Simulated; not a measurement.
# Cl8SbI3, r2SCAN: a self-consistent calculation at fixed positions

Program: an electronic-structure code (development build), plane waves with its own PAW datasets. The cell matches entry 7222890 of the Crystallography Open Database, at 1.009 times its volume per atom.

## Input

Lengths are in Å, energies in eV and positions fractional. Keys for the starting density, mixing and convergence are left out.

```yaml
crystal:
  lattice:
    - [7.048462, 0.0, 0.0]
    - [1.035473, 6.99531, 0.0]
    - [0.966754, 0.079622, 7.684599]
  atoms:
    - { symbol: Cl, position: [0.50023, 0.24321, 0.91687] }
    - { symbol: Cl, position: [0.49977, 0.75679, 0.08313] }
    - { symbol: Cl, position: [0.83411, 0.22296, 0.49312] }
    - { symbol: Cl, position: [0.16589, 0.77704, 0.50688] }
    - { symbol: Cl, position: [0.71984, 0.70372, 0.43366] }
    - { symbol: Cl, position: [0.28016, 0.29628, 0.56634] }
    - { symbol: Sb, position: [0.0, 0.5, 0.5] }
    - { symbol: I, position: [0.0, 0.0, 0.0] }
    - { symbol: I, position: [0.65577, 0.2333, 0.16952] }
    - { symbol: I, position: [0.34423, 0.7667, 0.83048] }
    - { symbol: Cl, position: [0.10925, 0.46646, 0.20112] }
    - { symbol: Cl, position: [0.89075, 0.53354, 0.79888] }
kpoints:
  mp_grid: { grid: [3, 3, 3], shift: [0.5, 0.0, 0.0] }
magnetization:
  spin_polarized: false
scf:
  occupations: { method: gaussian, width: 0.0793 }
  lower_state_search: "off"
hamiltonian:
  pseudopotentials: { kind: paw }
  xc: r2scan
basis:
  ecutwfc: 500
```

## Result

- Free energy: -37757.7463 eV per cell, -3146.4789 eV per atom (its zero depends on the PAW datasets)
- Energy extrapolated to zero smearing: -37757.7463 eV per cell
- Valence electrons: 122
- k-points at the start of the run: 14
- Spin: not polarised

Electrons near each atom are the smooth valence density's integral over a sphere (radii in Å: Cl 1.28, Sb 1.40, I 1.40). The spheres may overlap, only waves up to 11 Å⁻¹ are summed, and the values aren't ionic charges.

| Atom | Electrons |
|---|---|
| Cl 1 | 6.16 |
| Cl 2 | 6.16 |
| Cl 3 | 6.20 |
| Cl 4 | 6.20 |
| Cl 5 | 6.22 |
| Cl 6 | 6.22 |
| Sb 7 | 13.19 |
| I 8 | 14.97 |
| I 9 | 14.94 |
| I 10 | 14.94 |
| Cl 11 | 6.23 |
| Cl 12 | 6.23 |

Long-wave Fourier components of the smooth valence density, as the integral over the cell of the density times exp(-iG·r), in electrons:

| h k l | d, Å | Re | Im |
|---|---|---|---|
| 0 0 1 | 7.685 | 7.57 | 0.00 |
| 0 1 0 | 6.995 | -7.79 | 0.00 |
| 1 0 0 | 6.920 | 12.6 | 0.00 |
| 1 0 1 | 5.486 | 1.90 | 0.00 |
| 1 1 0 | 5.317 | 13.3 | 0.00 |
| 0 1 1 | 5.200 | 8.61 | 0.00 |
| 0 1 -1 | 5.146 | 42.0 | 0.00 |
| 1 0 -1 | 4.856 | -33.0 | 0.00 |
| 1 -1 0 | 4.599 | -25.5 | 0.00 |
| 1 1 1 | 4.597 | 41.7 | 0.00 |
| 1 1 -1 | 4.178 | 16.9 | 0.00 |
| 1 -1 1 | 4.082 | 10.4 | 0.00 |
| 0 0 2 | 3.842 | 21.8 | 0.00 |
| 1 -1 -1 | 3.823 | 7.28 | 0.00 |

This state isn't known to be the ground state.
